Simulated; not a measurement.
# Cl10Pa2, r2SCAN: a self-consistent calculation at fixed positions

Program: an electronic-structure code (development build), plane waves with its own PAW datasets. The cell is strained, with displaced atoms. It was generated, and needn't be a real material.

## Input

Lengths are in Å, energies in eV and positions fractional. Keys for the starting density, mixing and convergence are left out.

```yaml
crystal:
  lattice:
    - [3.989404, 5.75877, 0.05442]
    - [3.902221, -5.69755, -0.189357]
    - [2.334676, -0.156058, -8.342642]
  atoms:
    - { symbol: Cl, position: [0.300904, 0.700697, 0.745428] }
    - { symbol: Cl, position: [0.69815, 0.304513, 0.236976] }
    - { symbol: Cl, position: [0.393481, 0.258542, 0.661673] }
    - { symbol: Cl, position: [0.738616, 0.612746, 0.826721] }
    - { symbol: Cl, position: [0.596474, 0.750549, 0.339593] }
    - { symbol: Cl, position: [0.274233, 0.393557, 0.150172] }
    - { symbol: Cl, position: [0.131659, 0.882443, 0.445441] }
    - { symbol: Cl, position: [0.138035, 0.897615, 0.060324] }
    - { symbol: Cl, position: [0.854207, 0.117438, 0.563768] }
    - { symbol: Cl, position: [0.834107, 0.097319, 0.933712] }
    - { symbol: Pa, position: [0.058194, 0.926067, 0.73828] }
    - { symbol: Pa, position: [0.939179, 0.066648, 0.266636] }
kpoints:
  mp_grid: { grid: [3, 3, 2], shift: [0.5, 0.0, 0.0] }
magnetization:
  spin_polarized: false
scf:
  occupations: { method: fermi_dirac }
  lower_state_search: "off"
hamiltonian:
  pseudopotentials: { kind: paw }
  xc: r2scan
basis:
  ecutwfc: 500
```

## Result

- Free energy: -38174.6499 eV per cell, -3181.2208 eV per atom (its zero depends on the PAW datasets)
- Energy extrapolated to zero smearing: -38174.6497 eV per cell
- Valence electrons: 96
- k-points at the start of the run: 10
- Spin: not polarised

Electrons near each atom are the smooth valence density's integral over a sphere (radii in Å: Cl 1.28, Pa 1.40). The spheres may overlap, only waves up to 11 Å⁻¹ are summed, and the values aren't ionic charges.

| Atom | Electrons |
|---|---|
| Cl 1 | 6.18 |
| Cl 2 | 6.16 |
| Cl 3 | 6.21 |
| Cl 4 | 6.27 |
| Cl 5 | 6.21 |
| Cl 6 | 6.20 |
| Cl 7 | 6.31 |
| Cl 8 | 6.21 |
| Cl 9 | 6.27 |
| Cl 10 | 6.19 |
| Pa 11 | 9.62 |
| Pa 12 | 9.55 |

Long-wave Fourier components of the smooth valence density, as its integral over the cell times exp(-iG·r), in electrons:

| h k l | d, Å | Re | Im |
|---|---|---|---|
| 0 0 1 | 8.296 | -1.65 | 1.14 |
| 1 0 0 | 6.388 | 17.9 | 0.85 |
| 0 1 0 | 6.234 | 22.6 | 0.75 |
| 0 1 1 | 5.751 | -15.3 | -0.82 |
| 1 -1 0 | 5.724 | 18.0 | -0.09 |
| 1 0 1 | 5.698 | 8.96 | 0.71 |
| 1 -1 -1 | 4.808 | -11.2 | -0.16 |
| 1 -1 1 | 4.620 | 9.91 | -0.46 |
| 1 0 -1 | 4.599 | -4.25 | -0.30 |
| 0 1 -1 | 4.459 | 3.65 | -0.77 |
| 0 0 2 | 4.148 | -18.3 | -1.44 |
| 0 1 2 | 3.959 | -8.66 | 0.81 |
| 1 0 2 | 3.888 | -11.7 | -0.48 |
| 1 1 1 | 3.886 | -3.65 | 0.74 |

This state isn't known to be the ground state.
